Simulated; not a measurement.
# Dy4Se3O4, PBE: a self-consistent calculation at fixed positions

Program: an electronic-structure code (development build), plane waves with its own PAW datasets. The cell is a known structure type with other elements put in, then strained and with its atoms displaced. It was generated, and needn't be a real material.

## Input

Lengths are in Å, energies in eV and positions fractional. Keys for the starting density, mixing and convergence are left out.

```yaml
crystal:
  lattice:
    - [-8.543548, -0.157755, 0.017022]
    - [-0.075011, -4.021273, 0.01374]
    - [0.024542, 1.988629, 6.428345]
  atoms:
    - { symbol: Dy, position: [0.999603, 0.986701, 0.006499] }
    - { symbol: Dy, position: [0.48903, 0.009475, 0.039841] }
    - { symbol: Dy, position: [0.768378, 0.705923, 0.376306] }
    - { symbol: Dy, position: [0.217284, 0.653995, 0.355125] }
    - { symbol: Se, position: [0.641053, 0.329893, 0.697405] }
    - { symbol: Se, position: [0.349257, 0.348644, 0.732323] }
    - { symbol: Se, position: [0.995332, 0.310421, 0.664328] }
    - { symbol: O, position: [0.776387, 0.074838, 0.173359] }
    - { symbol: O, position: [0.245057, 0.064256, 0.157072] }
    - { symbol: O, position: [0.010633, 0.617022, 0.161022] }
    - { symbol: O, position: [0.492867, 0.597953, 0.229374] }
kpoints:
  mp_grid: { grid: [2, 5, 3], shift: [0.0, 0.5, 0.5] }
magnetization:
  spin_polarized: false
scf:
  occupations: { method: fermi_dirac }
  lower_state_search: "off"
hamiltonian:
  pseudopotentials: { kind: paw }
  xc: pbe
basis:
  ecutwfc: 420
```

## Result

- Free energy: -61100.5126 eV per cell, -5554.5921 eV per atom (its zero depends on the PAW datasets)
- Energy extrapolated to zero smearing: -61099.0326 eV per cell
- Valence electrons: 152
- k-points at the start of the run: 16
- Spin: not polarised

Electrons near each atom are the smooth valence density's integral over a sphere (radii in Å: Dy 1.40, Se 1.40, O 0.95). The spheres may overlap, only waves up to 11 Å⁻¹ are summed, and the values aren't ionic charges.

| Atom | Electrons |
|---|---|
| Dy 1 | 18.06 |
| Dy 2 | 17.85 |
| Dy 3 | 17.76 |
| Dy 4 | 17.84 |
| Se 5 | 14.95 |
| Se 6 | 14.93 |
| Se 7 | 14.96 |
| O 8 | 5.63 |
| O 9 | 5.65 |
| O 10 | 5.72 |
| O 11 | 5.58 |

Long-wave Fourier components of the smooth valence density, as its integral over the cell times exp(-iG·r), in electrons:

| h k l | d, Å | Re | Im |
|---|---|---|---|
| 1 0 0 | 8.539 | 3.81 | -1.80 |
| 0 0 1 | 6.435 | 7.11 | -11.0 |
| 1 0 1 | 5.149 | -4.71 | -11.2 |
| 1 0 -1 | 5.130 | -2.29 | -0.93 |
| 2 0 0 | 4.269 | 8.09 | 1.11 |
| 0 1 0 | 3.844 | 0.38 | -4.11 |
| 0 1 -1 | 3.829 | -7.73 | 5.84 |
| 2 0 1 | 3.564 | 37.2 | 24.8 |
| 1 1 0 | 3.554 | 1.52 | 11.4 |
| 2 0 -1 | 3.551 | 39.9 | -13.6 |
| 1 1 -1 | 3.539 | -0.79 | -5.21 |
| 1 -1 0 | 3.458 | 3.40 | -2.70 |
| 1 -1 1 | 3.450 | 2.61 | 0.50 |
| 0 0 2 | 3.217 | -14.7 | -14.5 |

This state isn't known to be the ground state.
